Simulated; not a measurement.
# H6Li2I2, r2SCANh: a self-consistent calculation at fixed positions

Program: an electronic-structure code (development build), plane waves with its own PAW datasets. The cell is a known structure type with other elements put in, at an estimated volume. It was generated, and needn't be a real material.

## Input

Lengths are in Å, energies in eV and positions fractional. Keys for the starting density, mixing and convergence are left out.

```yaml
crystal:
  lattice:
    - [5.345833, 0.0, 0.0]
    - [-2.672917, 4.62963, 0.0]
    - [0.0, 0.0, 5.045264]
  atoms:
    - { symbol: H, position: [0.3425, 0.094, 0.9152] }
    - { symbol: H, position: [0.2485, 0.3425, 0.4152] }
    - { symbol: H, position: [0.906, 0.2485, 0.9152] }
    - { symbol: H, position: [0.6575, 0.906, 0.4152] }
    - { symbol: H, position: [0.7515, 0.6575, 0.9152] }
    - { symbol: H, position: [0.094, 0.7515, 0.4152] }
    - { symbol: Li, position: [0.0, 0.0, 0.661] }
    - { symbol: Li, position: [0.0, 0.0, 0.161] }
    - { symbol: I, position: [0.3333, 0.6667, 0.25] }
    - { symbol: I, position: [0.6666, 0.3333, 0.75] }
kpoints:
  mp_grid: { grid: [2, 2, 2], shift: [0, 0, 0] }
magnetization:
  spin_polarized: false
scf:
  occupations: { method: fermi_dirac }
hamiltonian:
  pseudopotentials: { kind: paw }
  xc: r2scanh
basis:
  ecutwfc: 500
```

## Result

The hybrid ran on the mesh above. Its free energy and density were then corrected to a 4×4×4 mesh, by adding the change that an r2SCAN run showed between the two meshes.

- Free energy: -15552.2395 eV per cell, -1555.2240 eV per atom (its zero depends on the PAW datasets)
- Valence electrons: 46
- k-points at the start of the run: 8
- Spin: not polarised

Electrons near each atom are the smooth valence density's integral over a sphere (radii in Å: H 0.66, Li 1.40, I 1.40). The spheres may overlap, only waves up to 11 Å⁻¹ are summed, and the values aren't ionic charges.

| Atom | Electrons |
|---|---|
| H 1 | 0.64 |
| H 2 | 0.64 |
| H 3 | 0.64 |
| H 4 | 0.64 |
| H 5 | 0.64 |
| H 6 | 0.64 |
| Li 7 | 2.83 |
| Li 8 | 2.83 |
| I 9 | 15.25 |
| I 10 | 15.25 |

Long-wave Fourier components of the smooth valence density, as its integral over the cell times exp(-iG·r), in electrons:

| h k l | d, Å | Re | Im |
|---|---|---|---|
| 0 1 0 | 4.630 | -8.00 | 0.00 |
| 1 -1 0 | 4.630 | -8.00 | 0.00 |
| 1 0 0 | 4.630 | -8.00 | 0.00 |
| 0 1 1 | 3.411 | 19.7 | -0.80 |
| 0 1 -1 | 3.411 | -19.7 | -0.80 |
| 1 -1 1 | 3.411 | 19.7 | -0.79 |
| 1 -1 -1 | 3.411 | -19.7 | -0.80 |
| 1 0 1 | 3.411 | -19.7 | 0.79 |
| 1 0 -1 | 3.411 | 19.7 | 0.80 |
| 1 -2 0 | 2.673 | 20.2 | 0.01 |
| 1 1 0 | 2.673 | 20.2 | 0.01 |
| 2 -1 0 | 2.673 | 20.2 | 0.01 |
| 0 0 2 | 2.523 | -16.6 | 0.04 |
| 1 -2 1 | 2.362 | 0.88 | -1.72 |

This state isn't known to be the ground state.
